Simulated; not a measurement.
# DyBrBi2O4, PBE: a self-consistent calculation at fixed positions

Program: an electronic-structure code (development build), plane waves with its own PAW datasets. The cell matches entry 1526520 of the Crystallography Open Database, at 1.039 times its volume per atom.

## Input

Lengths are in Å, energies in eV and positions fractional. Keys for the starting density, mixing and convergence are left out.

```yaml
crystal:
  lattice:
    - [3.924691, 0.0, 0.0]
    - [0.0, 3.924691, 0.0]
    - [0.0, 0.0, 9.267573]
  atoms:
    - { symbol: Dy, position: [0.0, 0.0, 0.0] }
    - { symbol: Br, position: [0.0, 0.0, 0.5] }
    - { symbol: Bi, position: [0.5, 0.5, 0.7277] }
    - { symbol: Bi, position: [0.5, 0.5, 0.2723] }
    - { symbol: O, position: [0.5, 0.0, 0.85] }
    - { symbol: O, position: [0.0, 0.5, 0.85] }
    - { symbol: O, position: [0.5, 0.0, 0.15] }
    - { symbol: O, position: [0.0, 0.5, 0.15] }
kpoints:
  mp_grid: { grid: [5, 5, 2], shift: [0.5, 0.5, 0.0] }
magnetization:
  spin_polarized: false
scf:
  occupations: { method: fermi_dirac, width: 0.0598 }
  lower_state_search: "off"
hamiltonian:
  pseudopotentials: { kind: paw }
  xc: pbe
basis:
  ecutwfc: 420
```

## Result

- Free energy: -40452.3732 eV per cell, -5056.5467 eV per atom (its zero depends on the PAW datasets)
- Energy extrapolated to zero smearing: -40452.2260 eV per cell
- Valence electrons: 81
- k-points at the start of the run: 12
- Spin: not polarised

Electrons near each atom are the smooth valence density's integral over a sphere (radii in Å: Dy 1.40, Br 1.40, Bi 1.40, O 0.95). The spheres may overlap, only waves up to 11 Å⁻¹ are summed, and the values aren't ionic charges.

| Atom | Electrons |
|---|---|
| Dy 1 | 17.86 |
| Br 2 | 6.06 |
| Bi 3 | 12.68 |
| Bi 4 | 12.68 |
| O 5 | 5.65 |
| O 6 | 5.65 |
| O 7 | 5.65 |
| O 8 | 5.65 |

Long-wave Fourier components of the smooth valence density, as its integral over the cell times exp(-iG·r), in electrons:

| h k l | d, Å | Re | Im |
|---|---|---|---|
| 0 0 1 | 9.268 | 22.3 | 0.00 |
| 0 0 2 | 4.634 | -6.88 | 0.00 |
| 0 1 0 | 3.925 | -0.57 | 0.00 |
| 1 0 0 | 3.925 | -0.57 | 0.00 |
| 0 1 1 | 3.614 | 13.1 | 0.00 |
| 0 1 -1 | 3.614 | 13.1 | 0.00 |
| 1 0 1 | 3.614 | 13.1 | 0.00 |
| 1 0 -1 | 3.614 | 13.1 | 0.00 |
| 0 0 3 | 3.089 | -1.02 | 0.00 |
| 0 1 2 | 2.995 | 30.5 | 0.00 |
| 0 1 -2 | 2.995 | 30.5 | 0.00 |
| 1 0 2 | 2.995 | 30.5 | 0.00 |
| 1 0 -2 | 2.995 | 30.5 | 0.00 |
| 1 1 0 | 2.775 | 11.6 | 0.00 |

This state isn't known to be the ground state.
